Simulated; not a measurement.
# Lu2Zn2, a composed functional: a self-consistent calculation at fixed positions

Program: an electronic-structure code (development build), plane waves with its own PAW datasets. The cell is strained, with displaced atoms. It was generated, and needn't be a real material.

## Input

Lengths are in Å, energies in eV and positions fractional. Keys for the starting density, mixing and convergence are left out.

```yaml
crystal:
  lattice:
    - [7.153856, 0.082419, -0.108602]
    - [0.041209, 3.570694, 0.0034]
    - [-0.054301, 0.0034, 3.47275]
  atoms:
    - { symbol: Lu, position: [0.991797, 0.089354, 0.057214] }
    - { symbol: Lu, position: [0.506301, 0.051339, 0.994423] }
    - { symbol: Zn, position: [0.212407, 0.513578, 0.484091] }
    - { symbol: Zn, position: [0.737761, 0.438952, 0.465975] }
kpoints:
  mp_grid: { grid: [2, 3, 3], shift: [0, 0, 0] }
magnetization:
  spin_polarized: false
scf:
  occupations: { method: fermi_dirac }
hamiltonian:
  pseudopotentials: { kind: paw }
  xc: { exchange: pbe, correlation: pbe, exx: { coeff: 0.317 } }
basis:
  ecutwfc: 420
```

## Result

The hybrid ran on the mesh above. Its free energy and density were then corrected to a 3×5×5 mesh, by adding the change that a PBE run showed between the two meshes.

- Free energy: -36097.1795 eV per cell, -9024.2949 eV per atom (its zero depends on the PAW datasets)
- Valence electrons: 74
- k-points at the start of the run: 10
- Spin: not polarised

Electrons near each atom are the smooth valence density's integral over a sphere (radii in Å: Lu 1.40, Zn 1.40). The spheres may overlap, only waves up to 11 Å⁻¹ are summed, and the values aren't ionic charges.

| Atom | Electrons |
|---|---|
| Lu 1 | 22.87 |
| Lu 2 | 22.76 |
| Zn 3 | 11.27 |
| Zn 4 | 11.39 |

Long-wave Fourier components of the smooth valence density, as its integral over the cell times exp(-iG·r), in electrons:

| h k l | d, Å | Re | Im |
|---|---|---|---|
| 1 0 0 | 7.150 | 1.77 | 2.37 |
| 2 0 0 | 3.575 | 19.9 | -5.24 |
| 0 1 0 | 3.570 | 15.8 | -18.7 |
| 0 0 1 | 3.471 | 17.7 | -8.78 |
| 1 1 0 | 3.224 | 1.51 | -1.57 |
| 1 -1 0 | 3.165 | -7.93 | 5.19 |
| 1 0 -1 | 3.161 | -3.79 | 8.38 |
| 1 0 1 | 3.086 | -1.18 | -5.31 |
| 2 1 0 | 2.556 | 41.7 | -6.00 |
| 2 0 -1 | 2.530 | 43.6 | 7.39 |
| 2 -1 0 | 2.497 | 40.4 | 15.3 |
| 0 1 1 | 2.492 | 37.4 | -12.0 |
| 0 1 -1 | 2.486 | 43.8 | -8.44 |
| 2 0 1 | 2.453 | 42.7 | 2.25 |

This state isn't known to be the ground state.
